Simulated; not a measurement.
# S4Nb2Na2, PBE: a self-consistent calculation at fixed positions

Program: an electronic-structure code (development build), plane waves with its own PAW datasets. The cell is strained, with displaced atoms. It was generated, and needn't be a real material.

## Input

Lengths are in Å, energies in eV and positions fractional. Keys for the starting density, mixing and convergence are left out.

```yaml
crystal:
  lattice:
    - [1.626781, 2.874362, -0.045291]
    - [-1.690113, 2.910927, -0.125512]
    - [0.346051, -0.42539, 14.897454]
  atoms:
    - { symbol: S, position: [0.347873, 0.338359, 0.144754] }
    - { symbol: S, position: [0.627886, 0.607812, 0.63631] }
    - { symbol: S, position: [0.313395, 0.303657, 0.356349] }
    - { symbol: S, position: [0.672604, 0.691183, 0.854048] }
    - { symbol: Nb, position: [0.06239, 0.016759, 0.250203] }
    - { symbol: Nb, position: [0.037476, 0.948931, 0.741623] }
    - { symbol: Na, position: [0.966317, 0.063623, 0.99898] }
    - { symbol: Na, position: [0.027487, 0.035657, 0.49306] }
kpoints:
  mp_grid: { grid: [6, 6, 2], shift: [0.0, 0.0, 0.0] }
magnetization:
  spin_polarized: false
scf:
  occupations: { method: fermi_dirac }
  lower_state_search: "off"
hamiltonian:
  pseudopotentials: { kind: paw }
  xc: pbe
basis:
  ecutwfc: 420
```

## Result

- Free energy: -15693.8107 eV per cell, -1961.7263 eV per atom (its zero depends on the PAW datasets)
- Energy extrapolated to zero smearing: -15693.8046 eV per cell
- Valence electrons: 68
- k-points at the start of the run: 40
- Spin: not polarised

Electrons near each atom are the smooth valence density's integral over a sphere (radii in Å: S 1.32, Nb 1.40, Na 1.40). The spheres may overlap, only waves up to 11 Å⁻¹ are summed, and the values aren't ionic charges.

| Atom | Electrons |
|---|---|
| S 1 | 5.55 |
| S 2 | 5.59 |
| S 3 | 5.67 |
| S 4 | 5.46 |
| Nb 5 | 11.65 |
| Nb 6 | 11.48 |
| Na 7 | 8.31 |
| Na 8 | 8.38 |

Long-wave Fourier components of the smooth valence density, as the integral over the cell of the density times exp(-iG·r), in electrons:

| h k l | d, Å | Re | Im |
|---|---|---|---|
| 0 0 1 | 14.866 | -0.98 | -0.48 |
| 0 0 2 | 7.433 | -11.0 | -0.45 |
| 0 0 3 | 4.955 | 1.22 | -0.27 |
| 0 0 4 | 3.716 | 17.7 | 2.41 |
| 0 0 5 | 2.973 | -0.81 | -1.28 |
| 0 1 0 | 2.899 | 20.2 | -3.28 |
| 1 1 0 | 2.889 | 20.4 | -6.70 |
| 0 1 -1 | 2.884 | 9.01 | 0.39 |
| 1 1 -1 | 2.866 | -3.14 | 0.49 |
| 1 0 0 | 2.850 | 19.7 | -4.02 |
| 0 1 1 | 2.809 | -9.04 | -1.69 |
| 1 1 1 | 2.806 | 1.90 | 3.68 |
| 1 0 1 | 2.805 | -7.29 | 2.56 |
| 1 0 -1 | 2.793 | 6.77 | 3.20 |

This state isn't known to be the ground state.
